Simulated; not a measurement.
# Au6Bi2, a composed functional: a self-consistent calculation at fixed positions

Program: an electronic-structure code (development build), plane waves with its own PAW datasets. The cell is a known structure type with other elements put in, at an estimated volume. It was generated, and needn't be a real material.

## Input

Lengths are in Å, energies in eV and positions fractional. Keys for the starting density, mixing and convergence are left out.

```yaml
crystal:
  lattice:
    - [3.22826, 5.579203, 0.0]
    - [3.22826, -5.579203, 0.0]
    - [2.15429, 0.0, -5.707193]
  atoms:
    - { symbol: Au, position: [0.224, 0.224, 0.798] }
    - { symbol: Au, position: [0.776, 0.776, 0.202] }
    - { symbol: Au, position: [0.962, 0.6, 0.736] }
    - { symbol: Au, position: [0.4, 0.038, 0.264] }
    - { symbol: Au, position: [0.038, 0.4, 0.264] }
    - { symbol: Au, position: [0.6, 0.962, 0.736] }
    - { symbol: Bi, position: [0.175, 0.825, 0.0] }
    - { symbol: Bi, position: [0.825, 0.175, 0.0] }
kpoints:
  mp_grid: { grid: [2, 2, 2], shift: [0, 0, 0] }
magnetization:
  spin_polarized: false
scf:
  occupations: { method: gaussian, width: 0.028 }
hamiltonian:
  pseudopotentials: { kind: paw }
  xc: { preset: r2scan0, exx: 0.157 }
basis:
  ecutwfc: 500
```

## Result

The hybrid ran on the mesh above. Its free energy and density were then corrected to a 4×4×3 mesh, by adding the change that an r2SCAN run showed between the two meshes.

- Free energy: -103778.8175 eV per cell, -12972.3522 eV per atom (its zero depends on the PAW datasets)
- Valence electrons: 144
- k-points at the start of the run: 6
- Spin: not polarised

Electrons near each atom are the smooth valence density's integral over a sphere (radii in Å: Au 1.40, Bi 1.40). The spheres may overlap, only waves up to 11 Å⁻¹ are summed, and the values aren't ionic charges.

| Atom | Electrons |
|---|---|
| Au 1 | 18.01 |
| Au 2 | 18.01 |
| Au 3 | 17.98 |
| Au 4 | 17.98 |
| Au 5 | 17.98 |
| Au 6 | 17.98 |
| Bi 7 | 13.49 |
| Bi 8 | 13.49 |

Long-wave Fourier components of the smooth valence density, as its integral over the cell times exp(-iG·r), in electrons:

| h k l | d, Å | Re | Im |
|---|---|---|---|
| 0 0 1 | 5.707 | 28.4 | 0.00 |
| 1 -1 0 | 5.579 | -23.8 | 0.00 |
| 0 1 0 | 5.312 | 21.2 | 0.00 |
| 1 0 0 | 5.312 | 21.2 | 0.00 |
| 0 1 1 | 4.680 | 14.8 | 0.00 |
| 1 0 1 | 4.680 | 14.8 | 0.00 |
| 1 -1 1 | 3.990 | -0.07 | 0.00 |
| 1 -1 -1 | 3.990 | -0.07 | 0.00 |
| 0 1 -1 | 3.398 | 5.82 | 0.00 |
| 1 0 -1 | 3.398 | 5.82 | 0.00 |
| 1 1 1 | 3.173 | 2.55 | 0.00 |
| 1 -2 0 | 3.167 | -21.5 | 0.00 |
| 2 -1 0 | 3.167 | -21.5 | 0.00 |
| 1 1 0 | 3.020 | -50.1 | 0.00 |

This state isn't known to be the ground state.
